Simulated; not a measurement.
# Cs4Sb2Ag2Cl12, r2SCAN: a self-consistent calculation at fixed positions

Program: an electronic-structure code (development build), plane waves with its own PAW datasets. The cell is strained, with displaced atoms. It was generated, and needn't be a real material.

## Input

Lengths are in Å, energies in eV and positions fractional. Keys for the starting density, mixing and convergence are left out.

```yaml
crystal:
  lattice:
    - [-5.279707, 0.015281, 5.302822]
    - [5.272183, -0.021545, 5.295297]
    - [-0.036827, 10.575722, -0.006264]
  atoms:
    - { symbol: Cs, position: [0.980023, 0.493955, 0.254009] }
    - { symbol: Cs, position: [0.499562, 0.009286, 0.754428] }
    - { symbol: Cs, position: [0.020698, 0.503058, 0.740188] }
    - { symbol: Cs, position: [0.512879, 0.991235, 0.260959] }
    - { symbol: Sb, position: [0.0008, 0.001454, 0.994475] }
    - { symbol: Sb, position: [0.503277, 0.49903, 0.508566] }
    - { symbol: Ag, position: [0.002745, 0.99522, 0.514168] }
    - { symbol: Ag, position: [0.492392, 0.502093, 0.007091] }
    - { symbol: Cl, position: [0.273709, 0.752272, 0.507429] }
    - { symbol: Cl, position: [0.797828, 0.256815, 0.99556] }
    - { symbol: Cl, position: [0.992686, 0.999597, 0.256883] }
    - { symbol: Cl, position: [0.484419, 0.5121, 0.753565] }
    - { symbol: Cl, position: [0.243513, 0.738145, 0.994944] }
    - { symbol: Cl, position: [0.720072, 0.25655, 0.497894] }
    - { symbol: Cl, position: [0.015637, 0.0223, 0.759724] }
    - { symbol: Cl, position: [0.504134, 0.488372, 0.240014] }
    - { symbol: Cl, position: [0.272324, 0.229085, 0.017783] }
    - { symbol: Cl, position: [0.737532, 0.735348, 0.492678] }
    - { symbol: Cl, position: [0.234031, 0.233409, 0.489409] }
    - { symbol: Cl, position: [0.757615, 0.756962, 0.994972] }
kpoints:
  mp_grid: { grid: [3, 3, 2], shift: [0.5, 0.0, 0.0] }
magnetization:
  spin_polarized: false
scf:
  occupations: { method: methfessel_paxton, width: 0.0137 }
  lower_state_search: "off"
hamiltonian:
  pseudopotentials: { kind: paw }
  xc: r2scan
basis:
  ecutwfc: 500
```

## Result

- Free energy: -63981.6249 eV per cell, -3199.0812 eV per atom (its zero depends on the PAW datasets)
- Energy extrapolated to zero smearing: -63981.6249 eV per cell
- Valence electrons: 188
- k-points at the start of the run: 10
- Spin: not polarised

Electrons near each atom are the smooth valence density's integral over a sphere (radii in Å: Cs 1.40, Sb 1.40, Ag 1.40, Cl 1.28). The spheres may overlap, only waves up to 11 Å⁻¹ are summed, and the values aren't ionic charges.

| Atom | Electrons |
|---|---|
| Cs 1 | 6.68 |
| Cs 2 | 6.67 |
| Cs 3 | 6.68 |
| Cs 4 | 6.68 |
| Sb 5 | 12.90 |
| Sb 6 | 12.90 |
| Ag 7 | 17.93 |
| Ag 8 | 17.97 |
| Cl 9 | 6.26 |
| Cl 10 | 6.27 |
| Cl 11 | 6.21 |
| Cl 12 | 6.23 |
| Cl 13 | 6.25 |
| Cl 14 | 6.28 |
| Cl 15 | 6.28 |
| Cl 16 | 6.24 |
| Cl 17 | 6.24 |
| Cl 18 | 6.25 |
| Cl 19 | 6.24 |
| Cl 20 | 6.23 |

Long-wave Fourier components of the smooth valence density, as its integral over the cell times exp(-iG·r), in electrons:

| h k l | d, Å | Re | Im |
|---|---|---|---|
| 0 0 1 | 10.575 | -0.24 | 1.26 |
| 1 0 0 | 7.483 | -0.52 | -1.62 |
| 0 1 0 | 7.472 | 0.23 | -0.41 |
| 1 0 1 | 6.120 | -2.70 | 1.03 |
| 0 1 -1 | 6.119 | -7.20 | -2.11 |
| 1 0 -1 | 6.097 | -9.16 | -3.07 |
| 0 1 1 | 6.086 | -9.36 | 1.53 |
| 1 1 0 | 5.299 | 55.1 | -2.74 |
| 0 0 2 | 5.288 | 54.9 | -2.69 |
| 1 -1 0 | 5.276 | 55.6 | 0.90 |
| 1 1 -1 | 4.740 | 1.16 | -1.33 |
| 1 1 1 | 4.735 | 0.68 | 4.72 |
| 1 -1 1 | 4.734 | -0.54 | 2.65 |
| 1 -1 -1 | 4.708 | 2.66 | 2.60 |

This state isn't known to be the ground state.
